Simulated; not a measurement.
# Mn2F4Bi4Cu4, a composed functional: a self-consistent calculation at fixed positions

Program: an electronic-structure code (development build), plane waves with its own PAW datasets. The cell is a stack of two films. It was generated, and needn't be a real material.

## Input

Lengths are in Å, energies in eV and positions fractional. Keys for the starting density, mixing and convergence are left out.

```yaml
crystal:
  lattice:
    - [4.591412, 0.005842, -0.010497]
    - [-0.006457, -5.077313, 0.012079]
    - [-0.026407, -0.027493, 11.536276]
  atoms:
    - { symbol: Mn, position: [0.923639, 0.7941, 0.242805] }
    - { symbol: Mn, position: [0.433725, 0.270011, 0.05858] }
    - { symbol: F, position: [0.23174, 0.471791, 0.226901] }
    - { symbol: F, position: [0.12428, 0.985508, 0.072843] }
    - { symbol: F, position: [0.637518, 0.071883, 0.226561] }
    - { symbol: F, position: [0.741287, 0.580832, 0.09397] }
    - { symbol: Bi, position: [0.359833, 0.070245, 0.449069] }
    - { symbol: Bi, position: [0.412608, 0.623825, 0.89211] }
    - { symbol: Cu, position: [0.864405, 0.136225, 0.607873] }
    - { symbol: Cu, position: [0.873184, 0.651805, 0.716501] }
    - { symbol: Bi, position: [0.837557, 0.10934, 0.822624] }
    - { symbol: Bi, position: [0.915901, 0.583262, 0.477111] }
    - { symbol: Cu, position: [0.390329, 0.83762, 0.670372] }
    - { symbol: Cu, position: [0.402297, 0.311967, 0.660439] }
kpoints:
  mp_grid: { grid: [4, 4, 2], shift: [0.0, 0.0, 0.0] }
magnetization:
  spin_polarized: false
scf:
  occupations: { method: fermi_dirac }
  lower_state_search: "off"
hamiltonian:
  pseudopotentials: { kind: paw }
  xc: { exchange: { rpw86: 0.24, slater: 0.76 }, correlation: pbesol }
basis:
  ecutwfc: 420
```

## Result

- Free energy: -85587.8129 eV per cell, -6113.4152 eV per atom (its zero depends on the PAW datasets)
- Energy extrapolated to zero smearing: -85587.4164 eV per cell
- Valence electrons: 194
- k-points at the start of the run: 20
- Spin: not polarised

Electrons near each atom are the smooth valence density's integral over a sphere (radii in Å: Mn 1.40, F 0.96, Bi 1.40, Cu 1.40). The spheres may overlap, only waves up to 11 Å⁻¹ are summed, and the values aren't ionic charges.

| Atom | Electrons |
|---|---|
| Mn 1 | 14.05 |
| Mn 2 | 14.01 |
| F 3 | 6.56 |
| F 4 | 6.58 |
| F 5 | 6.60 |
| F 6 | 6.58 |
| Bi 7 | 12.75 |
| Bi 8 | 12.79 |
| Cu 9 | 18.66 |
| Cu 10 | 18.52 |
| Bi 11 | 12.84 |
| Bi 12 | 12.76 |
| Cu 13 | 18.55 |
| Cu 14 | 18.51 |

Long-wave Fourier components of the smooth valence density, as its integral over the cell times exp(-iG·r), in electrons:

| h k l | d, Å | Re | Im |
|---|---|---|---|
| 0 0 1 | 11.536 | -19.3 | 36.7 |
| 0 0 2 | 5.768 | -22.1 | -47.6 |
| 0 1 0 | 5.077 | 6.98 | 0.76 |
| 0 1 1 | 4.655 | -8.54 | 0.64 |
| 0 1 -1 | 4.639 | -11.6 | 3.09 |
| 1 0 0 | 4.591 | -4.59 | 6.05 |
| 1 0 -1 | 4.273 | -6.83 | 6.42 |
| 1 0 1 | 4.259 | -16.0 | -12.8 |
| 0 0 3 | 3.845 | 18.5 | -2.87 |
| 0 1 2 | 3.820 | -14.1 | -28.5 |
| 0 1 -2 | 3.802 | 13.2 | -18.5 |
| 1 0 -2 | 3.600 | -9.83 | -19.1 |
| 1 0 2 | 3.584 | -9.44 | -7.21 |
| 1 -1 0 | 3.410 | 8.55 | -20.7 |

This state isn't known to be the ground state.
